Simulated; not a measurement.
# Pr2O4, PBE +U: a self-consistent calculation at fixed positions

Program: an electronic-structure code (development build), plane waves with its own PAW datasets. The cell is a known structure type with other elements put in, at an estimated volume. It was generated, and needn't be a real material.

## Input

Lengths are in Å, energies in eV and positions fractional. Keys for the starting density, mixing and convergence are left out.

```yaml
crystal:
  lattice:
    - [2.71437118, 2.71437118, 0.0]
    - [-2.71437118, 2.71437118, 0.0]
    - [0.0, 0.0, 5.42874236]
  atoms:
    - { symbol: Pr, position: [0.0, 0.0, 0.0], spin: 1.0 }
    - { symbol: Pr, position: [0.5, 0.5, 0.5], spin: 1.0 }
    - { symbol: O, position: [0.5, 0.0, 0.25] }
    - { symbol: O, position: [0.0, 0.5, 0.75] }
    - { symbol: O, position: [0.5, 0.0, 0.75] }
    - { symbol: O, position: [0.0, 0.5, 0.25] }
kpoints:
  mp_grid: { grid: [5, 5, 4], shift: [0.0, 0.0, 0.5] }
magnetization:
  spin_polarized: true
scf:
  occupations: { method: fermi_dirac, width: 0.0314 }
hamiltonian:
  pseudopotentials: { kind: paw }
  xc: pbe
  hubbard:
    projectors: all-electron-ortho-atomic
    sites: [{ species: Pr, l: f, u_eff: 4.53 }]
basis:
  ecutwfc: 420
```

## Result

- Free energy: -16144.3235 eV per cell, -2690.7206 eV per atom (its zero depends on the PAW datasets)
- Energy extrapolated to zero smearing: -16144.3235 eV per cell
- Valence electrons: 50
- k-points at the start of the run: 50 (the crystal's symmetry wasn't imposed)
- Spin: collinear
- Total spin moment of the cell: about 2.0 μB

Electrons near each atom are the smooth valence density's integral over a sphere (radii in Å: Pr 1.40, O 0.95). The spheres may overlap, only waves up to 11 Å⁻¹ are summed, and the values aren't ionic charges. The spin moments are the program's own, from other spheres that don't overlap.

| Atom | Electrons | Spin moment, μB |
|---|---|---|
| Pr 1 | 10.43 | 1.12 |
| Pr 2 | 10.43 | 1.12 |
| O 3 | 5.69 | -0.09 |
| O 4 | 5.69 | -0.09 |
| O 5 | 5.69 | -0.09 |
| O 6 | 5.69 | -0.09 |

Long-wave Fourier components of the smooth valence density, as its integral over the cell times exp(-iG·r), in electrons:

| h k l | d, Å | Re | Im |
|---|---|---|---|
| 0 1 1 | 3.134 | 11.7 | 0.00 |
| 0 1 -1 | 3.134 | 11.7 | 0.00 |
| 1 0 1 | 3.134 | 11.7 | 0.00 |
| 1 0 -1 | 3.134 | 11.7 | 0.00 |
| 1 1 0 | 2.714 | -7.60 | 0.00 |
| 1 -1 0 | 2.714 | -7.61 | 0.00 |
| 0 0 2 | 2.714 | -7.60 | 0.00 |
| 0 2 0 | 1.919 | 15.3 | 0.00 |
| 1 1 2 | 1.919 | 15.3 | 0.00 |
| 1 1 -2 | 1.919 | 15.3 | 0.00 |
| 1 -1 2 | 1.919 | 15.3 | 0.00 |
| 1 -1 -2 | 1.919 | 15.3 | 0.00 |
| 2 0 0 | 1.919 | 15.3 | 0.00 |
| 0 2 1 | 1.810 | -0.02 | 0.00 |

This state isn't known to be the ground state. An open f shell has many self-consistent states, and a run often ends in a higher one.
